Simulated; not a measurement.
# Cd3Cr3F18, PBE: a self-consistent calculation at fixed positions

Program: an electronic-structure code (development build), plane waves with its own PAW datasets. The cell is a slab in vacuum. It was generated, and needn't be a real material.

## Input

Lengths are in Å, energies in eV and positions fractional. Keys for the starting density, mixing and convergence are left out.

```yaml
crystal:
  lattice:
    - [5.096789, 0.0, 0.0]
    - [2.468631, -4.410205, 0.0]
    - [0.0, 0.0, 29.78142162]
  atoms:
    - { symbol: Cd, position: [0.17468, 0.216313, 0.40085563] }
    - { symbol: Cd, position: [0.797673, 0.878556, 0.55725183] }
    - { symbol: Cd, position: [0.446328, 0.548465, 0.71458716] }
    - { symbol: Cr, position: [0.87715, 0.864774, 0.32127156] }
    - { symbol: Cr, position: [0.552946, 0.48739, 0.48112484] }
    - { symbol: Cr, position: [0.136443, 0.194484, 0.63490041] }
    - { symbol: F, position: [0.569614, 0.172608, 0.28541284] }
    - { symbol: F, position: [0.20483, 0.829513, 0.44957217] }
    - { symbol: F, position: [0.864065, 0.502531, 0.6017407] }
    - { symbol: F, position: [0.185991, 0.810718, 0.28888559] }
    - { symbol: F, position: [0.805371, 0.528512, 0.44163501] }
    - { symbol: F, position: [0.439511, 0.209428, 0.60094738] }
    - { symbol: F, position: [0.874536, 0.584323, 0.28836977] }
    - { symbol: F, position: [0.506044, 0.236487, 0.44213515] }
    - { symbol: F, position: [0.131372, 0.903187, 0.60422102] }
    - { symbol: F, position: [0.139535, 0.615337, 0.35804434] }
    - { symbol: F, position: [0.790367, 0.238501, 0.51553411] }
    - { symbol: F, position: [0.460734, 0.884361, 0.67010143] }
    - { symbol: F, position: [0.561326, 0.892216, 0.35413338] }
    - { symbol: F, position: [0.239625, 0.517198, 0.51333757] }
    - { symbol: F, position: [0.841732, 0.176333, 0.67043773] }
    - { symbol: F, position: [0.86216, 0.170007, 0.35404636] }
    - { symbol: F, position: [0.47054, 0.868783, 0.51658534] }
    - { symbol: F, position: [0.149805, 0.467401, 0.67495936] }
kpoints:
  mp_grid: { grid: [4, 4, 1], shift: [0.5, 0.0, 0.0] }
magnetization:
  spin_polarized: false
scf:
  occupations: { method: gaussian, width: 0.015 }
  lower_state_search: "off"
hamiltonian:
  pseudopotentials: { kind: paw }
  xc: pbe
efield:
  axis: 3
  dipole_correction: true
basis:
  ecutwfc: 420
```

## Result

- Free energy: -49445.9414 eV per cell, -2060.2476 eV per atom (its zero depends on the PAW datasets)
- Energy extrapolated to zero smearing: -49445.9358 eV per cell
- Valence electrons: 228
- k-points at the start of the run: 8
- Spin: not polarised

Electrons near each atom are the smooth valence density's integral over a sphere (radii in Å: Cd 1.40, Cr 1.40, F 0.96). The spheres may overlap, only waves up to 11 Å⁻¹ are summed, and the values aren't ionic charges.

| Atom | Electrons |
|---|---|
| Cd 1 | 18.57 |
| Cd 2 | 18.66 |
| Cd 3 | 18.58 |
| Cr 4 | 15.98 |
| Cr 5 | 15.50 |
| Cr 6 | 15.11 |
| F 7 | 6.57 |
| F 8 | 6.66 |
| F 9 | 6.73 |
| F 10 | 6.63 |
| F 11 | 6.72 |
| F 12 | 6.70 |
| F 13 | 6.64 |
| F 14 | 6.72 |
| F 15 | 6.74 |
| F 16 | 6.75 |
| F 17 | 6.83 |
| F 18 | 6.68 |
| F 19 | 6.70 |
| F 20 | 6.70 |
| F 21 | 6.68 |
| F 22 | 6.72 |
| F 23 | 6.69 |
| F 24 | 6.73 |

Long-wave Fourier components of the smooth valence density, as its integral over the cell times exp(-iG·r), in electrons:

| h k l | d, Å | Re | Im |
|---|---|---|---|
| 0 0 1 | 29.781 | -153 | -0.02 |
| 0 0 2 | 14.891 | 13.4 | -0.82 |
| 0 0 3 | 9.927 | 49.7 | 2.15 |
| 0 0 4 | 7.445 | -12.9 | -1.87 |
| 0 0 5 | 5.956 | -30.2 | -0.95 |
| 0 0 6 | 4.964 | 17.0 | 3.37 |
| 1 0 0 | 4.447 | 1.74 | -2.66 |
| 0 1 0 | 4.410 | 0.42 | -2.37 |
| 1 0 1 | 4.399 | 8.54 | -18.5 |
| 1 0 -1 | 4.399 | -13.8 | 16.9 |
| 1 1 0 | 4.378 | 3.44 | 7.93 |
| 0 1 1 | 4.363 | 2.19 | -8.82 |
| 0 1 -1 | 4.363 | -10.2 | 21.8 |
| 1 1 1 | 4.332 | 17.3 | 10.6 |

This state isn't known to be the ground state.
